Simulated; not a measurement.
# AsTlCs4F12Bi2, a composed functional: a self-consistent calculation at fixed positions

Program: an electronic-structure code (development build), plane waves with its own PAW datasets. The cell is a crystal's, with a point defect. It was generated, and needn't be a real material.

## Input

Lengths are in Å, energies in eV and positions fractional. Keys for the starting density, mixing and convergence are left out.

```yaml
crystal:
  lattice:
    - [-4.743823, 9.494692, 4.848268]
    - [4.838384, 0.059114, 4.8246]
    - [4.880695, 4.807381, 0.016803]
  atoms:
    - { symbol: As, position: [0.236255, 0.73879, 0.488654] }
    - { symbol: Tl, position: [0.753947, 0.231062, 0.514477] }
    - { symbol: Cs, position: [0.129217, 0.389323, 0.236003] }
    - { symbol: Cs, position: [0.627633, 0.891389, 0.215128] }
    - { symbol: Cs, position: [0.355028, 0.118723, 0.756541] }
    - { symbol: Cs, position: [0.883165, 0.598455, 0.752406] }
    - { symbol: F, position: [0.375142, 0.617129, 0.215834] }
    - { symbol: F, position: [0.897157, 0.106231, 0.197849] }
    - { symbol: F, position: [0.109078, 0.901816, 0.226165] }
    - { symbol: F, position: [0.615639, 0.373385, 0.246116] }
    - { symbol: F, position: [0.107722, 0.890409, 0.749481] }
    - { symbol: F, position: [0.622527, 0.364482, 0.778831] }
    - { symbol: F, position: [0.393242, 0.593776, 0.820296] }
    - { symbol: F, position: [0.879583, 0.135683, 0.745365] }
    - { symbol: F, position: [0.128559, 0.362781, 0.764447] }
    - { symbol: F, position: [0.635099, 0.834235, 0.774179] }
    - { symbol: F, position: [0.382418, 0.121148, 0.220981] }
    - { symbol: F, position: [0.860097, 0.608074, 0.288554] }
    - { symbol: Bi, position: [0.991503, 0.982892, 0.000376] }
    - { symbol: Bi, position: [0.511408, 0.503487, 0.013071] }
kpoints:
  mp_grid: { grid: [2, 3, 3], shift: [0.5, 0.5, 0.5] }
magnetization:
  spin_polarized: false
scf:
  occupations: { method: fermi_dirac, width: 0.0113 }
  lower_state_search: "off"
hamiltonian:
  pseudopotentials: { kind: paw }
  xc: { exchange: { slater: 0.73, rpw86: 0.27 }, correlation: pbe }
basis:
  ecutwfc: 420
```

## Result

- Free energy: -71793.3777 eV per cell, -3589.6689 eV per atom (its zero depends on the PAW datasets)
- Energy extrapolated to zero smearing: -71793.3723 eV per cell
- Valence electrons: 178
- k-points at the start of the run: 9
- Spin: not polarised

Electrons near each atom are the smooth valence density's integral over a sphere (radii in Å: As 1.40, Tl 1.40, Cs 1.40, F 0.96, Bi 1.40). The spheres may overlap, only waves up to 11 Å⁻¹ are summed, and the values aren't ionic charges.

| Atom | Electrons |
|---|---|
| As 1 | 13.38 |
| Tl 2 | 11.23 |
| Cs 3 | 6.64 |
| Cs 4 | 6.65 |
| Cs 5 | 6.64 |
| Cs 6 | 6.65 |
| F 7 | 6.62 |
| F 8 | 6.69 |
| F 9 | 6.62 |
| F 10 | 6.68 |
| F 11 | 6.62 |
| F 12 | 6.62 |
| F 13 | 6.68 |
| F 14 | 6.65 |
| F 15 | 6.59 |
| F 16 | 6.65 |
| F 17 | 6.58 |
| F 18 | 6.62 |
| Bi 19 | 12.77 |
| Bi 20 | 12.84 |

Long-wave Fourier components of the smooth valence density, as its integral over the cell times exp(-iG·r), in electrons:

| h k l | d, Å | Re | Im |
|---|---|---|---|
| 1 0 0 | 11.049 | 2.83 | -0.12 |
| 0 1 1 | 5.857 | 3.77 | -1.76 |
| 0 1 0 | 5.792 | -0.90 | 0.96 |
| 1 0 1 | 5.777 | -8.61 | 3.97 |
| 1 1 1 | 5.598 | 8.62 | -2.96 |
| 0 0 1 | 5.572 | 12.2 | -0.74 |
| 2 0 0 | 5.524 | 4.39 | -2.51 |
| 1 -1 0 | 5.506 | 7.53 | -0.39 |
| 1 -1 -1 | 4.835 | 49.0 | 3.47 |
| 1 1 0 | 4.822 | 47.9 | 1.37 |
| 2 0 1 | 4.762 | 48.3 | -0.68 |
| 1 0 -1 | 4.435 | -3.30 | -0.98 |
| 2 1 1 | 4.426 | -6.99 | 5.07 |
| 2 -1 0 | 4.362 | -1.52 | 1.94 |

This state isn't known to be the ground state.
